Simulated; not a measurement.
# Ca3NTe, r2SCAN with spin-orbit coupling: a self-consistent calculation at fixed positions

Program: an electronic-structure code (development build), plane waves with its own PAW datasets. The cell is a known structure type with other elements put in, at an estimated volume. It was generated, and needn't be a real material.

## Input

Lengths are in Å, energies in eV and positions fractional. Keys for the starting density, mixing and convergence are left out.

```yaml
crystal:
  lattice:
    - [4.983241, 0.0, 0.0]
    - [0.0, 4.983241, 0.0]
    - [0.0, 0.0, 4.983241]
  atoms:
    - { symbol: Ca, position: [0.0, 0.5, 0.5] }
    - { symbol: Ca, position: [0.5, 0.0, 0.5] }
    - { symbol: Ca, position: [0.5, 0.5, 0.0] }
    - { symbol: "N", position: [0.5, 0.5, 0.5] }
    - { symbol: Te, position: [0.0, 0.0, 0.0] }
kpoints:
  mp_grid: { grid: [4, 4, 4], shift: [0.5, 0.5, 0.5] }
magnetization:
  noncollinear: true
  spin_orbit: true
scf:
  occupations: { method: fermi_dirac }
hamiltonian:
  pseudopotentials: { kind: paw_fr }
  xc: r2scan
basis:
  ecutwfc: 500
```

## Result

- Free energy: -12837.3672 eV per cell, -2567.4734 eV per atom (its zero depends on the PAW datasets)
- Energy extrapolated to zero smearing: -12837.3279 eV per cell
- Valence electrons: 51
- k-points at the start of the run: 4
- Spin: spinor wavefunctions, with every site's spin moment under 0.01 μB

Electrons near each atom are the smooth valence density's integral over a sphere (radii in Å: Ca 1.40, N 1.02, Te 1.40). The spheres may overlap, only waves up to 11 Å⁻¹ are summed, and the values aren't ionic charges.

| Atom | Electrons |
|---|---|
| Ca 1 | 8.47 |
| Ca 2 | 8.47 |
| Ca 3 | 8.47 |
| N 4 | 4.73 |
| Te 5 | 14.13 |

Long-wave Fourier components of the smooth valence density, as its integral over the cell times exp(-iG·r), in electrons:

| h k l | d, Å | Re | Im |
|---|---|---|---|
| 0 0 1 | 4.983 | 0.61 | 0.00 |
| 0 1 0 | 4.983 | 0.61 | 0.00 |
| 1 0 0 | 4.983 | 0.61 | 0.00 |
| 0 1 1 | 3.524 | 8.45 | 0.00 |
| 0 1 -1 | 3.524 | 8.45 | 0.00 |
| 1 0 1 | 3.524 | 8.45 | 0.00 |
| 1 0 -1 | 3.524 | 8.45 | 0.00 |
| 1 1 0 | 3.524 | 8.45 | 0.00 |
| 1 -1 0 | 3.524 | 8.45 | 0.00 |
| 1 1 1 | 2.877 | 21.8 | 0.00 |
| 1 1 -1 | 2.877 | 21.8 | 0.00 |
| 1 -1 1 | 2.877 | 21.8 | 0.00 |
| 1 -1 -1 | 2.877 | 21.8 | 0.00 |
| 0 0 2 | 2.492 | 25.0 | 0.00 |

This state isn't known to be the ground state.
